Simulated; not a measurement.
# Nd2Au2, PBE: a self-consistent calculation at fixed positions

Program: an electronic-structure code (development build), plane waves with its own PAW datasets. The cell is strained, with displaced atoms. It was generated, and needn't be a real material.

## Input

Lengths are in Å, energies in eV and positions fractional. Keys for the starting density, mixing and convergence are left out.

```yaml
crystal:
  lattice:
    - [3.760616, 0.119753, -3.760503]
    - [0.056997, 3.66526, -0.062756]
    - [3.631645, -0.005759, 3.631532]
  atoms:
    - { symbol: Nd, position: [0.98455, 0.496107, 0.47725] }
    - { symbol: Nd, position: [0.510501, 0.466774, 0.008955] }
    - { symbol: Au, position: [0.973016, 0.013413, 0.992418] }
    - { symbol: Au, position: [0.538895, 0.987141, 0.571883] }
kpoints:
  mp_grid: { grid: [4, 5, 4], shift: [0.0, 0.5, 0.0] }
magnetization:
  spin_polarized: true
scf:
  occupations: { method: fermi_dirac }
hamiltonian:
  pseudopotentials: { kind: paw }
  xc: pbe
basis:
  ecutwfc: 420
```

## Result

- Free energy: -40963.4299 eV per cell, -10240.8575 eV per atom (its zero depends on the PAW datasets)
- Energy extrapolated to zero smearing: -40963.2518 eV per cell
- Valence electrons: 66
- k-points at the start of the run: 42
- Spin: collinear
- Total spin moment of the cell: about 7.4 μB

Electrons near each atom are the smooth valence density's integral over a sphere (radii in Å: Nd 1.40, Au 1.40). The spheres may overlap, only waves up to 11 Å⁻¹ are summed, and the values aren't ionic charges. The spin moments are the program's own, from other spheres that don't overlap.

| Atom | Electrons | Spin moment, μB |
|---|---|---|
| Nd 1 | 11.60 | 3.40 |
| Nd 2 | 11.63 | 3.36 |
| Au 3 | 17.89 | 0.02 |
| Au 4 | 17.92 | 0.01 |

Long-wave Fourier components of the smooth valence density, as its integral over the cell times exp(-iG·r), in electrons:

| h k l | d, Å | Re | Im |
|---|---|---|---|
| 1 0 0 | 5.314 | 0.22 | 8.40 |
| 0 0 1 | 5.136 | 1.69 | 5.67 |
| 1 0 1 | 3.693 | 7.76 | -6.83 |
| 1 0 -1 | 3.693 | 10.6 | 4.98 |
| 0 1 0 | 3.662 | 11.1 | -1.96 |
| 1 1 0 | 3.082 | 0.10 | 3.09 |
| 0 1 -1 | 2.985 | 1.70 | -9.93 |
| 0 1 1 | 2.979 | 0.76 | 3.83 |
| 1 -1 0 | 2.953 | 0.01 | 4.36 |
| 2 0 0 | 2.657 | 29.9 | -1.07 |
| 1 1 -1 | 2.645 | 31.2 | 4.30 |
| 1 1 1 | 2.640 | 29.5 | -2.67 |
| 0 0 2 | 2.568 | 26.5 | -6.02 |
| 1 -1 1 | 2.562 | 26.8 | -4.61 |

This state isn't known to be the ground state. An open f shell has many self-consistent states, and a run often ends in a higher one.
